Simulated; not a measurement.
# Se4Al2Zn, r2SCAN: a self-consistent calculation at fixed positions

Program: an electronic-structure code (development build), plane waves with its own PAW datasets. The cell is a known structure type with other elements put in, then strained and with its atoms displaced. It was generated, and needn't be a real material.

## Input

Lengths are in Å, energies in eV and positions fractional. Keys for the starting density, mixing and convergence are left out.

```yaml
crystal:
  lattice:
    - [-0.062795, 5.658245, -0.034525]
    - [5.833249, -0.062795, -0.060934]
    - [2.941845, 2.829805, -5.402866]
  atoms:
    - { symbol: Se, position: [0.414418, 0.434518, 0.720033] }
    - { symbol: Se, position: [0.602038, 0.144791, 0.283927] }
    - { symbol: Se, position: [0.922244, 0.914361, 0.718289] }
    - { symbol: Se, position: [0.150925, 0.588498, 0.268464] }
    - { symbol: Al, position: [0.728356, 0.252962, 0.517284] }
    - { symbol: Al, position: [0.50607, 0.518394, 0.01808] }
    - { symbol: Zn, position: [0.014879, 0.038393, 0.989381] }
kpoints:
  mp_grid: { grid: [4, 4, 4], shift: [0.0, 0.5, 0.0] }
magnetization:
  spin_polarized: false
scf:
  occupations: { method: fermi_dirac }
  lower_state_search: "off"
hamiltonian:
  pseudopotentials: { kind: paw }
  xc: r2scan
basis:
  ecutwfc: 500
```

## Result

- Free energy: -26325.0743 eV per cell, -3760.7249 eV per atom (its zero depends on the PAW datasets)
- Energy extrapolated to zero smearing: -26325.0743 eV per cell
- Valence electrons: 82
- k-points at the start of the run: 32
- Spin: not polarised

Electrons near each atom are the smooth valence density's integral over a sphere (radii in Å: Se 1.40, Al 1.40, Zn 1.40). The spheres may overlap, only waves up to 11 Å⁻¹ are summed, and the values aren't ionic charges.

| Atom | Electrons |
|---|---|
| Se 1 | 15.16 |
| Se 2 | 15.22 |
| Se 3 | 15.09 |
| Se 4 | 15.22 |
| Al 5 | 2.32 |
| Al 6 | 2.25 |
| Zn 7 | 11.03 |

Long-wave Fourier components of the smooth valence density, as the integral over the cell of the density times exp(-iG·r), in electrons:

| h k l | d, Å | Re | Im |
|---|---|---|---|
| 0 0 1 | 5.354 | 0.41 | 0.52 |
| 0 1 1 | 5.167 | 3.47 | 3.81 |
| 0 1 0 | 5.076 | 4.32 | -5.87 |
| 1 0 1 | 5.028 | 7.48 | 1.17 |
| 1 0 0 | 4.976 | 5.84 | -3.00 |
| 1 -1 0 | 4.106 | 10.7 | 3.85 |
| 1 1 1 | 4.016 | 10.7 | 3.77 |
| 1 -1 -1 | 3.267 | 8.55 | -43.1 |
| 1 1 2 | 3.249 | -1.20 | -46.4 |
| 1 -1 1 | 3.249 | 9.45 | 45.7 |
| 1 1 0 | 3.177 | 20.8 | 38.7 |
| 0 1 2 | 3.073 | 14.5 | 0.85 |
| 1 0 2 | 3.036 | 8.94 | 1.54 |
| 0 1 -1 | 3.016 | 11.1 | -3.38 |

This state isn't known to be the ground state.
